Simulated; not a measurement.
# Mg2Na2Sb2, r2SCAN: a self-consistent calculation at fixed positions

Program: an electronic-structure code (development build), plane waves with its own PAW datasets. The cell is strained, with displaced atoms. It was generated, and needn't be a real material.

## Input

Lengths are in Å, energies in eV and positions fractional. Keys for the starting density, mixing and convergence are left out.

```yaml
crystal:
  lattice:
    - [4.387721, 0.082584, -0.003843]
    - [0.082584, 4.598249, -0.065599]
    - [-0.006311, -0.107711, 7.705687]
  atoms:
    - { symbol: Mg, position: [0.991732, 0.004064, 0.991237] }
    - { symbol: Mg, position: [0.516076, 0.508269, 0.002468] }
    - { symbol: Na, position: [0.50284, 0.001659, 0.639493] }
    - { symbol: Na, position: [0.016545, 0.492915, 0.356501] }
    - { symbol: Sb, position: [0.4854, 0.002719, 0.223539] }
    - { symbol: Sb, position: [0.010538, 0.509864, 0.772882] }
kpoints:
  mp_grid: { grid: [4, 4, 3], shift: [0.5, 0.5, 0.0] }
magnetization:
  spin_polarized: false
scf:
  occupations: { method: fermi_dirac }
  lower_state_search: "off"
hamiltonian:
  pseudopotentials: { kind: paw }
  xc: r2scan
basis:
  ecutwfc: 500
```

## Result

- Free energy: -19832.1372 eV per cell, -3305.3562 eV per atom (its zero depends on the PAW datasets)
- Energy extrapolated to zero smearing: -19832.1371 eV per cell
- Valence electrons: 68
- k-points at the start of the run: 24
- Spin: not polarised

Electrons near each atom are the smooth valence density's integral over a sphere (radii in Å: Mg 1.40, Na 1.40, Sb 1.40). The spheres may overlap, only waves up to 11 Å⁻¹ are summed, and the values aren't ionic charges.

| Atom | Electrons |
|---|---|
| Mg 1 | 8.99 |
| Mg 2 | 8.99 |
| Na 3 | 8.21 |
| Na 4 | 8.22 |
| Sb 5 | 13.28 |
| Sb 6 | 13.29 |

Long-wave Fourier components of the smooth valence density, as the integral over the cell of the density times exp(-iG·r), in electrons:

| h k l | d, Å | Re | Im |
|---|---|---|---|
| 0 0 1 | 7.703 | 12.2 | 0.28 |
| 0 1 0 | 4.595 | 0.04 | 0.32 |
| 1 0 0 | 4.386 | 0.02 | -1.22 |
| 0 1 -1 | 3.996 | 1.14 | 10.4 |
| 0 1 1 | 3.898 | -0.94 | -9.04 |
| 0 0 2 | 3.852 | -7.93 | 0.08 |
| 1 0 -1 | 3.813 | 0.92 | -9.11 |
| 1 0 1 | 3.810 | -1.02 | 11.7 |
| 1 1 0 | 3.232 | -18.0 | 0.18 |
| 1 -1 0 | 3.116 | -17.3 | 0.29 |
| 1 1 -1 | 3.002 | 21.3 | -1.60 |
| 0 1 -2 | 2.994 | 0.36 | 17.4 |
| 1 1 1 | 2.959 | 18.0 | -0.81 |
| 0 1 2 | 2.912 | 0.44 | -17.3 |

This state isn't known to be the ground state.
